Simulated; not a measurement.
# NH3, PBE: a self-consistent calculation at fixed positions

Program: an electronic-structure code (development build), plane waves with its own PAW datasets. The system is an isolated atom, molecule or cluster in a periodic box.

## Input

Lengths are in Å, energies in eV and positions fractional. Keys for the starting density, mixing and convergence are left out.

```yaml
crystal:
  lattice:
    - [10.8404, 0.0, 0.0]
    - [0.0, 12.008553, 0.0]
    - [0.0, 0.0, 11.661993]
  atoms:
    - { symbol: "N", position: [0.478427795, 0.505697252, 0.481370306] }
    - { symbol: H, position: [0.505566852, 0.431887882, 0.447175594] }
    - { symbol: H, position: [0.520526275, 0.568112118, 0.444722332] }
    - { symbol: H, position: [0.521572205, 0.506424136, 0.555277668] }
kpoints:
  mp_grid: { grid: [1, 1, 1], shift: [0.0, 0.0, 0.0] }
magnetization:
  spin_polarized: false
scf:
  occupations: { method: fermi_dirac }
  lower_state_search: "off"
hamiltonian:
  pseudopotentials: { kind: paw }
  xc: pbe
basis:
  ecutwfc: 420
```

## Result

- Free energy: -432.4806 eV per cell, -108.1201 eV per atom (its zero depends on the PAW datasets)
- Energy extrapolated to zero smearing: -432.4806 eV per cell
- Valence electrons: 8
- k-points at the start of the run: 1
- Spin: not polarised

Electrons near each atom are the smooth valence density's integral over a sphere (radii in Å: N 1.02, H 0.66). The spheres may overlap, only waves up to 11 Å⁻¹ are summed, and the values aren't ionic charges.

| Atom | Electrons |
|---|---|
| N 1 | 5.52 |
| H 2 | 0.97 |
| H 3 | 1.05 |
| H 4 | 1.04 |

Long-wave Fourier components of the smooth valence density, as its integral over the cell times exp(-iG·r), in electrons:

| h k l | d, Å | Re | Im |
|---|---|---|---|
| 0 1 0 | 12.009 | -7.64 | 0.23 |
| 0 0 1 | 11.662 | -7.60 | -0.88 |
| 1 0 0 | 10.840 | -7.61 | -0.54 |
| 0 1 1 | 8.366 | 7.28 | 0.60 |
| 0 1 -1 | 8.366 | 7.25 | -1.04 |
| 1 1 0 | 8.047 | 7.29 | 0.32 |
| 1 -1 0 | 8.047 | 7.28 | 0.75 |
| 1 0 1 | 7.940 | 7.16 | 1.37 |
| 1 0 -1 | 7.940 | 7.31 | -0.31 |
| 1 1 1 | 6.623 | -6.87 | -1.09 |
| 1 1 -1 | 6.623 | -6.98 | 0.46 |
| 1 -1 1 | 6.623 | -6.83 | -1.51 |
| 1 -1 -1 | 6.623 | -7.01 | 0.06 |
| 0 2 0 | 6.004 | 6.69 | -0.42 |

This state isn't known to be the ground state.
